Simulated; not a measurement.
# SrTl, PBE: a self-consistent calculation at fixed positions

Program: an electronic-structure code (development build), plane waves with its own PAW datasets. The cell is a known structure type with other elements put in, at an estimated volume. It was generated, and needn't be a real material.

## Input

Lengths are in Å, energies in eV and positions fractional. Keys for the starting density, mixing and convergence are left out.

```yaml
crystal:
  lattice:
    - [4.01128, 0.0, 0.0]
    - [0.0, 4.01128, 0.0]
    - [0.0, 0.0, 4.01128]
  atoms:
    - { symbol: Sr, position: [0.0, 0.0, 0.0] }
    - { symbol: Tl, position: [0.5, 0.5, 0.5] }
kpoints:
  mp_grid: { grid: [5, 5, 5], shift: [0.0, 0.0, 0.0] }
magnetization:
  spin_polarized: false
scf:
  occupations: { method: fermi_dirac }
  lower_state_search: "off"
hamiltonian:
  pseudopotentials: { kind: paw }
  xc: pbe
basis:
  ecutwfc: 420
```

## Result

- Free energy: -14989.1710 eV per cell, -7494.5855 eV per atom (its zero depends on the PAW datasets)
- Energy extrapolated to zero smearing: -14989.1394 eV per cell
- Valence electrons: 23
- k-points at the start of the run: 10
- Spin: not polarised

Electrons near each atom are the smooth valence density's integral over a sphere (radii in Å: Sr 1.40, Tl 1.40). The spheres may overlap, only waves up to 11 Å⁻¹ are summed, and the values aren't ionic charges.

| Atom | Electrons |
|---|---|
| Sr 1 | 8.04 |
| Tl 2 | 11.34 |

Long-wave Fourier components of the smooth valence density, as its integral over the cell times exp(-iG·r), in electrons:

| h k l | d, Å | Re | Im |
|---|---|---|---|
| 0 0 1 | 4.011 | -2.85 | 0.00 |
| 0 1 0 | 4.011 | -2.85 | 0.00 |
| 1 0 0 | 4.011 | -2.85 | 0.00 |
| 0 1 1 | 2.836 | 10.7 | 0.00 |
| 0 1 -1 | 2.836 | 10.7 | 0.00 |
| 1 0 1 | 2.836 | 10.7 | 0.00 |
| 1 0 -1 | 2.836 | 10.7 | 0.00 |
| 1 1 0 | 2.836 | 10.7 | 0.00 |
| 1 -1 0 | 2.836 | 10.7 | 0.00 |
| 1 1 1 | 2.316 | -1.60 | 0.00 |
| 1 1 -1 | 2.316 | -1.60 | 0.00 |
| 1 -1 1 | 2.316 | -1.60 | 0.00 |
| 1 -1 -1 | 2.316 | -1.60 | 0.00 |
| 0 0 2 | 2.006 | 6.14 | 0.00 |

This state isn't known to be the ground state.
